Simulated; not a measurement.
# Ba4Bi4Co2, PBE: a self-consistent calculation at fixed positions

Program: an electronic-structure code (development build), plane waves with its own PAW datasets. The cell is a known structure type with other elements put in, at an estimated volume. It was generated, and needn't be a real material.

## Input

Lengths are in Å, energies in eV and positions fractional. Keys for the starting density, mixing and convergence are left out.

```yaml
crystal:
  lattice:
    - [0.0, 0.0, 7.14507984]
    - [7.2191616, -3.66879519, 3.57253941]
    - [7.2191616, 3.66879519, -3.57253941]
  atoms:
    - { symbol: Ba, position: [0.29327, 0.07086, 0.6574] }
    - { symbol: Ba, position: [0.70673, 0.92914, 0.3426] }
    - { symbol: Ba, position: [0.20673, 0.6574, 0.07086] }
    - { symbol: Ba, position: [0.79327, 0.3426, 0.92914] }
    - { symbol: Bi, position: [0.28871, 0.82502, 0.40244] }
    - { symbol: Bi, position: [0.71129, 0.17498, 0.59756] }
    - { symbol: Bi, position: [0.21129, 0.40244, 0.82502] }
    - { symbol: Bi, position: [0.78871, 0.59756, 0.17498] }
    - { symbol: Co, position: [0.25, 0.5, 0.5] }
    - { symbol: Co, position: [0.75, 0.5, 0.5] }
kpoints:
  mp_grid: { grid: [4, 3, 3], shift: [0.0, 0.0, 0.0] }
magnetization:
  spin_polarized: false
scf:
  occupations: { method: fermi_dirac, width: 0.0295 }
hamiltonian:
  pseudopotentials: { kind: paw }
  xc: pbe
basis:
  ecutwfc: 420
```

## Result

- Free energy: -83640.3033 eV per cell, -8364.0303 eV per atom (its zero depends on the PAW datasets)
- Energy extrapolated to zero smearing: -83640.2669 eV per cell
- Valence electrons: 134
- k-points at the start of the run: 14
- Spin: not polarised

Electrons near each atom are the smooth valence density's integral over a sphere (radii in Å: Ba 1.40, Bi 1.40, Co 1.39). The spheres may overlap, only waves up to 11 Å⁻¹ are summed, and the values aren't ionic charges.

| Atom | Electrons |
|---|---|
| Ba 1 | 7.36 |
| Ba 2 | 7.36 |
| Ba 3 | 7.36 |
| Ba 4 | 7.36 |
| Bi 5 | 12.90 |
| Bi 6 | 12.90 |
| Bi 7 | 12.90 |
| Bi 8 | 12.90 |
| Co 9 | 16.20 |
| Co 10 | 16.20 |

Long-wave Fourier components of the smooth valence density, as its integral over the cell times exp(-iG·r), in electrons:

| h k l | d, Å | Re | Im |
|---|---|---|---|
| 0 1 1 | 7.219 | 35.4 | 0.00 |
| 0 0 1 | 6.541 | -35.8 | 0.00 |
| 0 1 0 | 6.541 | -35.8 | 0.00 |
| 1 1 1 | 4.176 | -19.9 | 0.00 |
| 1 -1 -1 | 4.176 | 19.9 | 0.00 |
| 1 0 -2 | 4.176 | -19.9 | 0.00 |
| 1 2 0 | 4.176 | 19.9 | 0.00 |
| 0 1 2 | 4.024 | -27.5 | 0.00 |
| 0 2 1 | 4.024 | -27.5 | 0.00 |
| 0 1 -1 | 3.669 | -22.4 | 0.00 |
| 0 2 2 | 3.610 | -26.5 | 0.00 |
| 2 1 -1 | 3.572 | 28.3 | 0.00 |
| 0 0 2 | 3.271 | 23.6 | 0.00 |
| 0 2 0 | 3.271 | 23.6 | 0.00 |

This state isn't known to be the ground state.
